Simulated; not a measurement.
# Yb4Au5NiGa4, r2SCAN: a self-consistent calculation at fixed positions

Program: an electronic-structure code (development build), plane waves with its own PAW datasets. The cell is a crystal's, with a point defect. It was generated, and needn't be a real material.

## Input

Lengths are in Å, energies in eV and positions fractional. Keys for the starting density, mixing and convergence are left out.

```yaml
crystal:
  lattice:
    - [4.629401, -0.049376, -0.018517]
    - [-2.357462, 4.08822, 0.02551]
    - [-2.38966, 1.44072, 15.080868]
  atoms:
    - { symbol: Yb, position: [0.454026, 0.595919, 0.273718] }
    - { symbol: Yb, position: [0.60381, 0.433989, 0.730066] }
    - { symbol: Yb, position: [0.477824, 0.515698, 0.501349] }
    - { symbol: Yb, position: [0.000917, 0.005318, 0.992564] }
    - { symbol: Au, position: [0.132665, 0.965079, 0.203067] }
    - { symbol: Au, position: [0.925779, 0.108912, 0.807469] }
    - { symbol: Ni, position: [0.200022, 0.844212, 0.612437] }
    - { symbol: Au, position: [0.767742, 0.205965, 0.39182] }
    - { symbol: Au, position: [0.392254, 0.668599, 0.066251] }
    - { symbol: Au, position: [0.628936, 0.350534, 0.928952] }
    - { symbol: Ga, position: [0.141418, 0.894979, 0.378477] }
    - { symbol: Ga, position: [0.844666, 0.092574, 0.623229] }
    - { symbol: Ga, position: [0.272191, 0.728056, 0.868604] }
    - { symbol: Ga, position: [0.702058, 0.24492, 0.128449] }
kpoints:
  mp_grid: { grid: [5, 5, 2], shift: [0.0, 0.5, 0.0] }
magnetization:
  spin_polarized: false
scf:
  occupations: { method: fermi_dirac, width: 0.053 }
  lower_state_search: standard
hamiltonian:
  pseudopotentials: { kind: paw }
  xc: r2scan
basis:
  ecutwfc: 500
```

## Result

- Free energy: -142054.8986 eV per cell, -10146.7785 eV per atom (its zero depends on the PAW datasets)
- Energy extrapolated to zero smearing: -142054.8289 eV per cell
- Valence electrons: 261
- k-points at the start of the run: 26
- Spin: not polarised

Electrons near each atom are the smooth valence density's integral over a sphere (radii in Å: Yb 1.40, Au 1.40, Ni 1.38, Ga 1.40). The spheres may overlap, only waves up to 11 Å⁻¹ are summed, and the values aren't ionic charges.

| Atom | Electrons |
|---|---|
| Yb 1 | 22.10 |
| Yb 2 | 22.11 |
| Yb 3 | 22.00 |
| Yb 4 | 22.22 |
| Au 5 | 18.00 |
| Au 6 | 18.00 |
| Ni 7 | 17.40 |
| Au 8 | 17.95 |
| Au 9 | 17.97 |
| Au 10 | 17.99 |
| Ga 11 | 12.13 |
| Ga 12 | 12.03 |
| Ga 13 | 11.94 |
| Ga 14 | 11.94 |

Long-wave Fourier components of the smooth valence density, as its integral over the cell times exp(-iG·r), in electrons:

| h k l | d, Å | Re | Im |
|---|---|---|---|
| 0 0 1 | 15.066 | 10.5 | 1.60 |
| 0 0 2 | 7.533 | 2.33 | 5.36 |
| 0 0 3 | 5.022 | 12.1 | 4.77 |
| 1 -1 -1 | 4.046 | -10.4 | 3.25 |
| 0 1 0 | 4.044 | 5.20 | -1.28 |
| 0 1 1 | 4.004 | 29.9 | -6.74 |
| 1 -1 0 | 3.987 | 24.0 | -2.76 |
| 1 0 0 | 3.969 | -17.3 | 0.52 |
| 1 0 -1 | 3.927 | 32.8 | -7.67 |
| 1 -1 -2 | 3.833 | 5.08 | 7.98 |
| 0 1 -1 | 3.813 | -2.34 | -1.52 |
| 0 0 4 | 3.766 | 3.57 | 0.85 |
| 1 0 1 | 3.755 | -5.58 | 11.1 |
| 0 1 2 | 3.717 | 18.3 | -4.21 |

This state isn't known to be the ground state.
